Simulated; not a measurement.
# Sr6H6Br6, PBE: a self-consistent calculation at fixed positions

Program: an electronic-structure code (development build), plane waves with its own PAW datasets. The cell is a slab in vacuum. It was generated, and needn't be a real material.

## Input

Lengths are in Å, energies in eV and positions fractional. Keys for the starting density, mixing and convergence are left out.

```yaml
crystal:
  lattice:
    - [4.171717, 0.0, 0.0]
    - [0.123452, -4.370612, 0.0]
    - [0.0, 0.0, 32.18133]
  atoms:
    - { symbol: Sr, position: [0.495205, 0.991717, 0.052978] }
    - { symbol: Sr, position: [0.556449, 0.964594, 0.289023] }
    - { symbol: Sr, position: [0.623763, 0.942902, 0.523099] }
    - { symbol: Sr, position: [0.063932, 0.498984, 0.218688] }
    - { symbol: Sr, position: [0.110153, 0.443648, 0.449664] }
    - { symbol: Sr, position: [0.136353, 0.416501, 0.684574] }
    - { symbol: H, position: [0.00066, 0.007876, 0.01664] }
    - { symbol: H, position: [0.042474, 0.973157, 0.253474] }
    - { symbol: H, position: [0.101778, 0.940205, 0.486178] }
    - { symbol: H, position: [0.504502, 0.486295, 0.017269] }
    - { symbol: H, position: [0.566979, 0.467561, 0.251692] }
    - { symbol: H, position: [0.605655, 0.442158, 0.484637] }
    - { symbol: Br, position: [0.534948, 0.965459, 0.179694] }
    - { symbol: Br, position: [0.566611, 0.952737, 0.415268] }
    - { symbol: Br, position: [0.636567, 0.936569, 0.647073] }
    - { symbol: Br, position: [0.027267, 0.494135, 0.090611] }
    - { symbol: Br, position: [0.065661, 0.459576, 0.32643] }
    - { symbol: Br, position: [0.126103, 0.433871, 0.560539] }
kpoints:
  mp_grid: { grid: [4, 4, 1], shift: [0.0, 0.5, 0.0] }
magnetization:
  spin_polarized: false
scf:
  occupations: { method: fermi_dirac }
  lower_state_search: "off"
hamiltonian:
  pseudopotentials: { kind: paw }
  xc: pbe
basis:
  ecutwfc: 420
```

## Result

- Free energy: -38079.2358 eV per cell, -2115.5131 eV per atom (its zero depends on the PAW datasets)
- Energy extrapolated to zero smearing: -38079.1256 eV per cell
- Valence electrons: 108
- k-points at the start of the run: 8
- Spin: not polarised

Electrons near each atom are the smooth valence density's integral over a sphere (radii in Å: Sr 1.40, H 0.66, Br 1.40). The spheres may overlap, only waves up to 11 Å⁻¹ are summed, and the values aren't ionic charges.

| Atom | Electrons |
|---|---|
| Sr 1 | 7.99 |
| Sr 2 | 8.03 |
| Sr 3 | 8.02 |
| Sr 4 | 8.03 |
| Sr 5 | 8.03 |
| Sr 6 | 7.93 |
| H 7 | 0.58 |
| H 8 | 0.68 |
| H 9 | 0.67 |
| H 10 | 0.55 |
| H 11 | 0.68 |
| H 12 | 0.67 |
| Br 13 | 6.09 |
| Br 14 | 6.12 |
| Br 15 | 6.08 |
| Br 16 | 6.08 |
| Br 17 | 6.11 |
| Br 18 | 6.11 |

Long-wave Fourier components of the smooth valence density, as the integral over the cell of the density times exp(-iG·r), in electrons:

| h k l | d, Å | Re | Im |
|---|---|---|---|
| 0 0 1 | 32.181 | -25.2 | -29.2 |
| 0 0 2 | 16.091 | 3.66 | -20.3 |
| 0 0 3 | 10.727 | 3.78 | -1.24 |
| 0 0 4 | 8.045 | 12.2 | 0.24 |
| 0 0 5 | 6.436 | -12.1 | -22.3 |
| 0 0 6 | 5.364 | 2.62 | -9.62 |
| 0 0 7 | 4.597 | -3.36 | 1.66 |
| 0 1 0 | 4.371 | 0.57 | -0.64 |
| 0 1 1 | 4.331 | 5.91 | -0.86 |
| 0 1 -1 | 4.331 | -0.19 | 3.48 |
| 0 1 2 | 4.218 | 5.54 | 0.20 |
| 0 1 -2 | 4.218 | 5.66 | 0.25 |
| 1 0 0 | 4.170 | -1.56 | -4.11 |
| 1 0 1 | 4.136 | -2.31 | 2.48 |

This state isn't known to be the ground state.
